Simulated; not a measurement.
# BTe4Bi2, r2SCAN: a self-consistent calculation at fixed positions

Program: an electronic-structure code (development build), plane waves with its own PAW datasets. The cell is a crystal's, with a point defect. It was generated, and needn't be a real material.

## Input

Lengths are in Å, energies in eV and positions fractional. Keys for the starting density, mixing and convergence are left out.

```yaml
crystal:
  lattice:
    - [-0.02592, 0.133406, 6.47794]
    - [3.892652, -3.923595, 3.141158]
    - [3.960528, 3.96555, -3.172983]
  atoms:
    - { symbol: B, position: [0.738473, 0.520013, 0.50277] }
    - { symbol: Te, position: [0.653019, 0.503836, 0.851078] }
    - { symbol: Te, position: [0.152823, 0.176431, 0.487412] }
    - { symbol: Te, position: [0.318371, 0.484676, 0.161403] }
    - { symbol: Te, position: [0.847088, 0.852042, 0.504754] }
    - { symbol: Bi, position: [0.267438, 0.985841, 0.986041] }
    - { symbol: Bi, position: [0.745243, 0.025333, 0.992906] }
kpoints:
  mp_grid: { grid: [4, 3, 3], shift: [0.0, 0.5, 0.0] }
magnetization:
  spin_polarized: false
scf:
  occupations: { method: fermi_dirac }
  lower_state_search: "off"
hamiltonian:
  pseudopotentials: { kind: paw }
  xc: r2scan
basis:
  ecutwfc: 500
```

## Result

- Free energy: -52955.1105 eV per cell, -7565.0158 eV per atom (its zero depends on the PAW datasets)
- Energy extrapolated to zero smearing: -52955.0625 eV per cell
- Valence electrons: 97
- k-points at the start of the run: 19
- Spin: not polarised

Electrons near each atom are the smooth valence density's integral over a sphere (radii in Å: B 1.15, Te 1.40, Bi 1.40). The spheres may overlap, only waves up to 11 Å⁻¹ are summed, and the values aren't ionic charges.

| Atom | Electrons |
|---|---|
| B 1 | 2.21 |
| Te 2 | 14.03 |
| Te 3 | 14.01 |
| Te 4 | 14.00 |
| Te 5 | 14.02 |
| Bi 6 | 12.67 |
| Bi 7 | 12.67 |

Long-wave Fourier components of the smooth valence density, as its integral over the cell times exp(-iG·r), in electrons:

| h k l | d, Å | Re | Im |
|---|---|---|---|
| 0 0 1 | 5.641 | 9.94 | 0.38 |
| 0 1 0 | 5.580 | 8.72 | -2.77 |
| 1 0 0 | 5.141 | 0.27 | 1.07 |
| 1 0 -1 | 5.016 | -4.24 | -0.11 |
| 1 1 0 | 4.975 | 2.25 | 0.16 |
| 1 1 -1 | 4.939 | -0.26 | -1.38 |
| 0 1 -1 | 4.009 | -0.97 | -1.85 |
| 0 1 1 | 3.926 | -5.53 | 1.24 |
| 2 1 -1 | 3.237 | 21.0 | 5.81 |
| 1 0 1 | 3.182 | -32.4 | -2.69 |
| 1 -1 0 | 3.170 | 27.3 | 1.00 |
| 1 1 1 | 3.121 | 27.1 | 2.51 |
| 1 -1 -1 | 3.120 | -30.5 | -0.43 |
| 1 1 -2 | 3.094 | -28.0 | -3.93 |

This state isn't known to be the ground state.
